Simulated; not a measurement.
# F6Rh2, a composed functional: a self-consistent calculation at fixed positions

Program: an electronic-structure code (development build), plane waves with its own PAW datasets. The cell is a slab in vacuum. It was generated, and needn't be a real material.

## Input

Lengths are in Å, energies in eV and positions fractional. Keys for the starting density, mixing and convergence are left out.

```yaml
crystal:
  lattice:
    - [5.407946, 0.0, 0.0]
    - [-2.156462, -4.344598, 0.0]
    - [0.0, 0.0, 20.35472007]
  atoms:
    - { symbol: F, position: [0.727341, 0.624144, 0.41759356] }
    - { symbol: F, position: [0.660337, 0.077269, 0.48188438] }
    - { symbol: F, position: [0.570743, 0.56449, 0.54945178] }
    - { symbol: F, position: [0.18361, 0.52452, 0.45002439] }
    - { symbol: F, position: [0.0306, 0.466169, 0.58240644] }
    - { symbol: F, position: [0.107684, 0.981996, 0.51413869] }
    - { symbol: Rh, position: [0.95603, 0.070241, 0.43322823] }
    - { symbol: Rh, position: [0.338977, 0.777994, 0.52906723] }
kpoints:
  mp_grid: { grid: [4, 4, 1], shift: [0.0, 0.0, 0.0] }
magnetization:
  spin_polarized: false
scf:
  occupations: { method: gaussian, width: 0.0414 }
  lower_state_search: "off"
hamiltonian:
  pseudopotentials: { kind: paw }
  xc: { exchange: r2scan, correlation: pbe }
efield:
  axis: 3
  dipole_correction: true
  amplitude: 0.021
basis:
  ecutwfc: 500
```

## Result

- Free energy: -17679.9064 eV per cell, -2209.9883 eV per atom (its zero depends on the PAW datasets)
- Energy extrapolated to zero smearing: -17679.9064 eV per cell
- Valence electrons: 76
- k-points at the start of the run: 10
- Spin: not polarised

Electrons near each atom are the smooth valence density's integral over a sphere (radii in Å: F 0.96, Rh 1.40). The spheres may overlap, only waves up to 11 Å⁻¹ are summed, and the values aren't ionic charges.

| Atom | Electrons |
|---|---|
| F 1 | 6.68 |
| F 2 | 6.78 |
| F 3 | 6.65 |
| F 4 | 6.74 |
| F 5 | 6.64 |
| F 6 | 6.74 |
| Rh 7 | 16.21 |
| Rh 8 | 16.31 |

Long-wave Fourier components of the smooth valence density, as the integral over the cell of the density times exp(-iG·r), in electrons:

| h k l | d, Å | Re | Im |
|---|---|---|---|
| 0 0 1 | 20.355 | -71.0 | -3.87 |
| 0 0 2 | 10.177 | 57.4 | 6.50 |
| 0 0 3 | 6.785 | -38.5 | -7.03 |
| 0 0 4 | 5.089 | 18.6 | 5.29 |
| 1 0 0 | 4.844 | 9.75 | -4.17 |
| 1 0 1 | 4.712 | -2.42 | 0.15 |
| 1 0 -1 | 4.712 | -13.8 | 9.45 |
| 1 0 2 | 4.374 | -6.35 | 2.35 |
| 1 0 -2 | 4.374 | 13.7 | -15.2 |
| 0 1 0 | 4.345 | 2.79 | 11.7 |
| 1 -1 0 | 4.330 | -0.89 | 15.8 |
| 0 1 1 | 4.249 | -6.10 | -16.4 |
| 0 1 -1 | 4.249 | -1.20 | -6.19 |
| 1 -1 1 | 4.235 | 3.45 | -22.2 |

This state isn't known to be the ground state.
